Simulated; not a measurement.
# InTl2As2Se6, PBE: a self-consistent calculation at fixed positions

Program: an electronic-structure code (development build), plane waves with its own PAW datasets. The cell is a known structure type with other elements put in, then strained and with its atoms displaced. It was generated, and needn't be a real material.

## Input

Lengths are in Å, energies in eV and positions fractional. Keys for the starting density, mixing and convergence are left out.

```yaml
crystal:
  lattice:
    - [6.930438, -0.028911, 0.008354]
    - [-3.490257, 6.027333, -0.010896]
    - [0.008959, -0.008321, 7.436595]
  atoms:
    - { symbol: In, position: [0.003806, 0.00184, 0.994835] }
    - { symbol: Tl, position: [0.332684, 0.664226, 0.38443] }
    - { symbol: Tl, position: [0.664077, 0.330379, 0.620799] }
    - { symbol: As, position: [0.330472, 0.661222, 0.938996] }
    - { symbol: As, position: [0.662176, 0.342983, 0.074673] }
    - { symbol: Se, position: [0.194468, 0.343365, 0.762654] }
    - { symbol: Se, position: [0.662164, 0.871569, 0.768478] }
    - { symbol: Se, position: [0.12945, 0.796577, 0.769961] }
    - { symbol: Se, position: [0.782623, 0.650525, 0.241603] }
    - { symbol: Se, position: [0.347949, 0.131884, 0.233411] }
    - { symbol: Se, position: [0.883569, 0.206117, 0.233454] }
kpoints:
  mp_grid: { grid: [3, 3, 3], shift: [0.0, 0.5, 0.5] }
magnetization:
  spin_polarized: false
scf:
  occupations: { method: fermi_dirac }
  lower_state_search: "off"
hamiltonian:
  pseudopotentials: { kind: paw }
  xc: pbe
basis:
  ecutwfc: 420
```

## Result

- Free energy: -71015.2222 eV per cell, -6455.9293 eV per atom (its zero depends on the PAW datasets)
- Energy extrapolated to zero smearing: -71015.1390 eV per cell
- Valence electrons: 165
- k-points at the start of the run: 14
- Spin: not polarised

Electrons near each atom are the smooth valence density's integral over a sphere (radii in Å: In 1.40, Tl 1.40, As 1.40, Se 1.40). The spheres may overlap, only waves up to 11 Å⁻¹ are summed, and the values aren't ionic charges.

| Atom | Electrons |
|---|---|
| In 1 | 11.52 |
| Tl 2 | 11.12 |
| Tl 3 | 11.12 |
| As 4 | 14.10 |
| As 5 | 14.24 |
| Se 6 | 15.04 |
| Se 7 | 15.00 |
| Se 8 | 15.00 |
| Se 9 | 15.09 |
| Se 10 | 15.08 |
| Se 11 | 14.95 |

Long-wave Fourier components of the smooth valence density, as its integral over the cell times exp(-iG·r), in electrons:

| h k l | d, Å | Re | Im |
|---|---|---|---|
| 0 0 1 | 7.437 | 28.5 | -0.51 |
| 1 -1 0 | 6.026 | -0.36 | 0.77 |
| 0 1 0 | 6.013 | -2.78 | -0.73 |
| 1 0 0 | 5.983 | -0.73 | -0.43 |
| 1 -1 1 | 4.689 | -13.5 | -1.16 |
| 0 1 -1 | 4.681 | 27.1 | -1.49 |
| 1 -1 -1 | 4.675 | 28.0 | 1.00 |
| 0 1 1 | 4.670 | -13.3 | 2.25 |
| 1 0 1 | 4.664 | 26.5 | 1.53 |
| 1 0 -1 | 4.659 | -12.5 | -3.56 |
| 0 0 2 | 3.718 | -47.2 | 0.72 |
| 1 -2 0 | 3.482 | 19.5 | 0.24 |
| 2 -1 0 | 3.465 | 22.5 | 6.57 |
| 1 1 0 | 3.457 | 20.6 | -1.73 |

This state isn't known to be the ground state.
